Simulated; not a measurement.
# Ga2Li2O4, PBE: a self-consistent calculation at fixed positions

Program: an electronic-structure code (development build), plane waves with its own PAW datasets. The cell is a known structure type with other elements put in, at an estimated volume. It was generated, and needn't be a real material.

## Input

Lengths are in Å, energies in eV and positions fractional. Keys for the starting density, mixing and convergence are left out.

```yaml
crystal:
  lattice:
    - [0.0, 4.122652, 0.0]
    - [4.122652, 0.0, 0.0]
    - [2.061326, 2.061326, -4.401388]
  atoms:
    - { symbol: Ga, position: [0.0, 0.0, 0.0] }
    - { symbol: Ga, position: [0.75, 0.25, 0.5] }
    - { symbol: Li, position: [0.5, 0.5, 0.0] }
    - { symbol: Li, position: [0.25, 0.75, 0.5] }
    - { symbol: O, position: [0.25, 0.25, 0.5] }
    - { symbol: O, position: [0.0, 0.5, 0.0] }
    - { symbol: O, position: [0.5, 0.0, 0.0] }
    - { symbol: O, position: [0.75, 0.75, 0.5] }
kpoints:
  mp_grid: { grid: [5, 5, 4], shift: [0.0, 0.0, 0.0] }
magnetization:
  spin_polarized: false
scf:
  occupations: { method: fermi_dirac }
  lower_state_search: "off"
hamiltonian:
  pseudopotentials: { kind: paw }
  xc: pbe
basis:
  ecutwfc: 420
```

## Result

- Free energy: -10249.8348 eV per cell, -1281.2293 eV per atom (its zero depends on the PAW datasets)
- Energy extrapolated to zero smearing: -10249.8348 eV per cell
- Valence electrons: 56
- k-points at the start of the run: 33
- Spin: not polarised

Electrons near each atom are the smooth valence density's integral over a sphere (radii in Å: Ga 1.40, Li 1.40, O 0.95). The spheres may overlap, only waves up to 11 Å⁻¹ are summed, and the values aren't ionic charges.

| Atom | Electrons |
|---|---|
| Ga 1 | 12.29 |
| Ga 2 | 12.29 |
| Li 3 | 3.51 |
| Li 4 | 3.51 |
| O 5 | 5.68 |
| O 6 | 5.68 |
| O 7 | 5.68 |
| O 8 | 5.68 |

Long-wave Fourier components of the smooth valence density, as the integral over the cell of the density times exp(-iG·r), in electrons:

| h k l | d, Å | Re | Im |
|---|---|---|---|
| 0 1 0 | 3.733 | 7.76 | -7.76 |
| 0 1 1 | 3.733 | 7.76 | 7.76 |
| 1 0 0 | 3.733 | 7.76 | 7.76 |
| 1 0 1 | 3.733 | 7.76 | -7.76 |
| 1 1 0 | 2.430 | 4.08 | 0.00 |
| 1 1 2 | 2.430 | 4.08 | 0.00 |
| 1 -1 1 | 2.430 | 4.08 | 0.00 |
| 1 -1 -1 | 2.430 | 4.08 | 0.00 |
| 0 1 2 | 2.391 | 6.18 | -6.18 |
| 0 1 -1 | 2.391 | 6.18 | 6.18 |
| 1 0 2 | 2.391 | 6.18 | 6.18 |
| 1 0 -1 | 2.391 | 6.18 | -6.18 |
| 0 0 2 | 2.201 | 31.9 | 0.00 |
| 0 2 1 | 2.061 | 29.9 | 0.00 |

This state isn't known to be the ground state.
